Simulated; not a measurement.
# I8Ca4, r2SCAN: a self-consistent calculation at fixed positions

Program: an electronic-structure code (development build), plane waves with its own PAW datasets. The cell is a known structure type with other elements put in, at an estimated volume. It was generated, and needn't be a real material.

## Input

Lengths are in Å, energies in eV and positions fractional. Keys for the starting density, mixing and convergence are left out.

```yaml
crystal:
  lattice:
    - [3.797502, 0.0, 0.0]
    - [0.0, 6.928245, 0.0]
    - [0.0, 0.0, 15.097916]
  atoms:
    - { symbol: I, position: [0.0, 0.2226, 0.8567] }
    - { symbol: I, position: [0.5, 0.7774, 0.3567] }
    - { symbol: Ca, position: [0.0, 0.4922, 0.0066] }
    - { symbol: Ca, position: [0.5, 0.5078, 0.5066] }
    - { symbol: I, position: [0.0, 0.8824, 0.1135] }
    - { symbol: I, position: [0.5, 0.1176, 0.6135] }
    - { symbol: I, position: [0.0, 0.6161, 0.651] }
    - { symbol: I, position: [0.5, 0.3839, 0.151] }
    - { symbol: I, position: [0.0, 0.2745, 0.3945] }
    - { symbol: I, position: [0.5, 0.7255, 0.8945] }
    - { symbol: Ca, position: [0.0, 0.8849, 0.5] }
    - { symbol: Ca, position: [0.5, 0.1151, 0.0] }
kpoints:
  mp_grid: { grid: [5, 3, 2], shift: [0.0, 0.5, 0.0] }
magnetization:
  spin_polarized: false
scf:
  occupations: { method: cold, width: 0.2569 }
  lower_state_search: "off"
hamiltonian:
  pseudopotentials: { kind: paw }
  xc: r2scan
basis:
  ecutwfc: 500
```

## Result

- Free energy: -67528.0604 eV per cell, -5627.3384 eV per atom (its zero depends on the PAW datasets)
- Energy extrapolated to zero smearing: -67528.0604 eV per cell
- Valence electrons: 176
- k-points at the start of the run: 12
- Spin: not polarised

Electrons near each atom are the smooth valence density's integral over a sphere (radii in Å: I 1.40, Ca 1.40). The spheres may overlap, only waves up to 11 Å⁻¹ are summed, and the values aren't ionic charges.

| Atom | Electrons |
|---|---|
| I 1 | 15.21 |
| I 2 | 15.21 |
| Ca 3 | 8.55 |
| Ca 4 | 8.55 |
| I 5 | 15.20 |
| I 6 | 15.20 |
| I 7 | 15.20 |
| I 8 | 15.20 |
| I 9 | 15.20 |
| I 10 | 15.20 |
| Ca 11 | 8.55 |
| Ca 12 | 8.55 |

Long-wave Fourier components of the smooth valence density, as its integral over the cell times exp(-iG·r), in electrons:

| h k l | d, Å | Re | Im |
|---|---|---|---|
| 0 0 2 | 7.549 | 30.0 | -1.25 |
| 0 1 0 | 6.928 | -3.81 | 0.00 |
| 0 1 1 | 6.297 | 1.78 | -3.07 |
| 0 1 -1 | 6.297 | -1.78 | -3.07 |
| 0 1 2 | 5.104 | 3.73 | 0.94 |
| 0 1 -2 | 5.104 | 3.73 | -0.94 |
| 0 1 3 | 4.072 | -2.80 | 9.57 |
| 0 1 -3 | 4.072 | 2.80 | 9.57 |
| 0 0 4 | 3.775 | -59.1 | 6.27 |
| 1 0 1 | 3.683 | 0.14 | 7.15 |
| 1 0 -1 | 3.683 | 0.14 | -7.15 |
| 0 2 0 | 3.464 | -24.3 | 0.00 |
| 0 2 1 | 3.376 | 42.6 | 8.71 |
| 0 2 -1 | 3.376 | -42.6 | 8.71 |

This state isn't known to be the ground state.
